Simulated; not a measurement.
# Eu, r2SCAN0: a self-consistent calculation at fixed positions

Program: an electronic-structure code (development build), plane waves with its own PAW datasets. The cell is a known structure type with other elements put in, at an estimated volume. It was generated, and needn't be a real material.

## Input

Lengths are in Å, energies in eV and positions fractional. Keys for the starting density, mixing and convergence are left out.

```yaml
crystal:
  lattice:
    - [0.0, 2.984265, 2.984265]
    - [2.984265, 0.0, 2.984265]
    - [2.984265, 2.984265, 0.0]
  atoms:
    - { symbol: Eu, position: [0.0, 0.0, 0.0] }
kpoints:
  mp_grid: { grid: [3, 3, 3], shift: [0, 0, 0] }
magnetization:
  spin_polarized: false
scf:
  occupations: { method: cold, width: 0.0473 }
hamiltonian:
  pseudopotentials: { kind: paw }
  xc: r2scan0
basis:
  ecutwfc: 500
```

## Result

The hybrid ran on the mesh above. Its free energy and density were then corrected to a 5×5×5 mesh, by adding the change that an r2SCAN run showed between the two meshes.

- Free energy: -8768.5957 eV per cell, -8768.5957 eV per atom (its zero depends on the PAW datasets)
- Valence electrons: 17
- Spin: not polarised

Electrons near each atom are the smooth valence density's integral over a sphere (radii in Å: Eu 1.40). The spheres may overlap, only waves up to 11 Å⁻¹ are summed, and the values aren't ionic charges.

| Atom | Electrons |
|---|---|
| Eu 1 | 14.37 |

Long-wave Fourier components of the smooth valence density, as its integral over the cell times exp(-iG·r), in electrons:

| h k l | d, Å | Re | Im |
|---|---|---|---|
| 0 1 0 | 3.446 | 10.5 | 0.00 |
| 1 0 0 | 3.446 | 10.4 | 0.00 |
| 0 0 1 | 3.446 | 10.4 | 0.00 |
| 1 1 1 | 3.446 | 10.4 | 0.00 |
| 0 1 1 | 2.984 | 9.45 | 0.00 |
| 1 0 1 | 2.984 | 9.53 | 0.00 |
| 1 1 0 | 2.984 | 9.39 | 0.00 |
| 1 -1 0 | 2.110 | 6.36 | 0.00 |
| 0 1 -1 | 2.110 | 6.41 | 0.00 |
| 1 0 -1 | 2.110 | 6.42 | 0.00 |
| 1 2 1 | 2.110 | 6.44 | 0.00 |
| 2 1 1 | 2.110 | 6.40 | 0.00 |
| 1 1 2 | 2.110 | 6.37 | 0.00 |
| 1 -1 1 | 1.800 | 4.87 | 0.00 |

A later search on this cell and these settings reached a lower state, so the state above isn't the ground state.
